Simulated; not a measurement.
# Ba2Fe2S2Pb2, LDA: a self-consistent calculation at fixed positions

Program: an electronic-structure code (development build), plane waves with its own PAW datasets. The cell is a known structure type with other elements put in, at an estimated volume. It was generated, and needn't be a real material.

## Input

Lengths are in Å, energies in eV and positions fractional. Keys for the starting density, mixing and convergence are left out.

```yaml
crystal:
  lattice:
    - [4.278787, 0.0, 0.0]
    - [2.139393, -6.941108, 0.0]
    - [0.0, 0.0, -6.606799]
  atoms:
    - { symbol: Ba, position: [0.39205, 0.2159, 0.75] }
    - { symbol: Ba, position: [0.60795, 0.7841, 0.25] }
    - { symbol: Fe, position: [0.09778, 0.80444, 0.75], spin: 4, spin_axis: [0.44721, 0.0, -0.89443] }
    - { symbol: Fe, position: [0.90222, 0.19556, 0.25], spin: 4, spin_axis: [0.44721, 0.0, 0.89443] }
    - { symbol: S, position: [0.69394, 0.61212, 0.75] }
    - { symbol: S, position: [0.30606, 0.38788, 0.25] }
    - { symbol: Pb, position: [0.0, 0.0, 0.0] }
    - { symbol: Pb, position: [0.0, 0.0, 0.5] }
kpoints:
  mp_grid: { grid: [5, 3, 3], shift: [0.0, 0.5, 0.0] }
magnetization:
  noncollinear: true
  spin_orbit: false
scf:
  occupations: { method: fermi_dirac }
hamiltonian:
  pseudopotentials: { kind: paw }
  xc: lda
basis:
  ecutwfc: 420
```

## Result

- Free energy: -45339.5108 eV per cell, -5667.4388 eV per atom (its zero depends on the PAW datasets)
- Energy extrapolated to zero smearing: -45339.3896 eV per cell
- Valence electrons: 92
- k-points at the start of the run: 16
- Spin: spinor wavefunctions
- Total spin moment of the cell: about (1.9, 0.0, 0.0) μB

Electrons near each atom are the smooth valence density's integral over a sphere (radii in Å: Ba 1.40, Fe 1.40, S 1.32, Pb 1.40). The spheres may overlap, only waves up to 11 Å⁻¹ are summed, and the values aren't ionic charges. The spin moments are the program's own, under a smooth weight round each atom that overlaps its neighbours', so an atom can show some of a neighbour's spin and they needn't add up to the total.

| Atom | Electrons | Spin moment (x, y, z), μB |
|---|---|---|
| Ba 1 | 7.46 | 0.00, 0.00, 0.00 |
| Ba 2 | 7.46 | 0.00, 0.00, 0.00 |
| Fe 3 | 16.39 | 0.85, 0.00, -1.31 |
| Fe 4 | 16.39 | 0.85, 0.00, 1.31 |
| S 5 | 5.13 | 0.04, 0.00, -0.04 |
| S 6 | 5.13 | 0.04, 0.00, 0.04 |
| Pb 7 | 12.90 | 0.02, 0.00, 0.00 |
| Pb 8 | 12.90 | 0.02, 0.00, 0.00 |

Long-wave Fourier components of the smooth valence density, as its integral over the cell times exp(-iG·r), in electrons:

| h k l | d, Å | Re | Im |
|---|---|---|---|
| 0 1 0 | 6.941 | 29.9 | 0.00 |
| 0 1 1 | 4.785 | -19.7 | 0.00 |
| 0 1 -1 | 4.785 | 19.7 | 0.00 |
| 1 0 0 | 4.089 | 30.1 | 0.00 |
| 1 1 0 | 4.089 | 30.1 | 0.00 |
| 1 0 1 | 3.477 | 13.5 | 0.00 |
| 1 0 -1 | 3.477 | -13.5 | 0.00 |
| 1 1 1 | 3.477 | -13.5 | 0.00 |
| 1 1 -1 | 3.477 | 13.5 | 0.00 |
| 0 2 0 | 3.471 | -8.57 | 0.00 |
| 0 0 2 | 3.303 | -21.6 | 0.00 |
| 1 2 0 | 3.142 | 17.8 | 0.00 |
| 1 -1 0 | 3.142 | 17.8 | 0.00 |
| 0 2 1 | 3.072 | -6.61 | 0.00 |

This state isn't known to be the ground state.
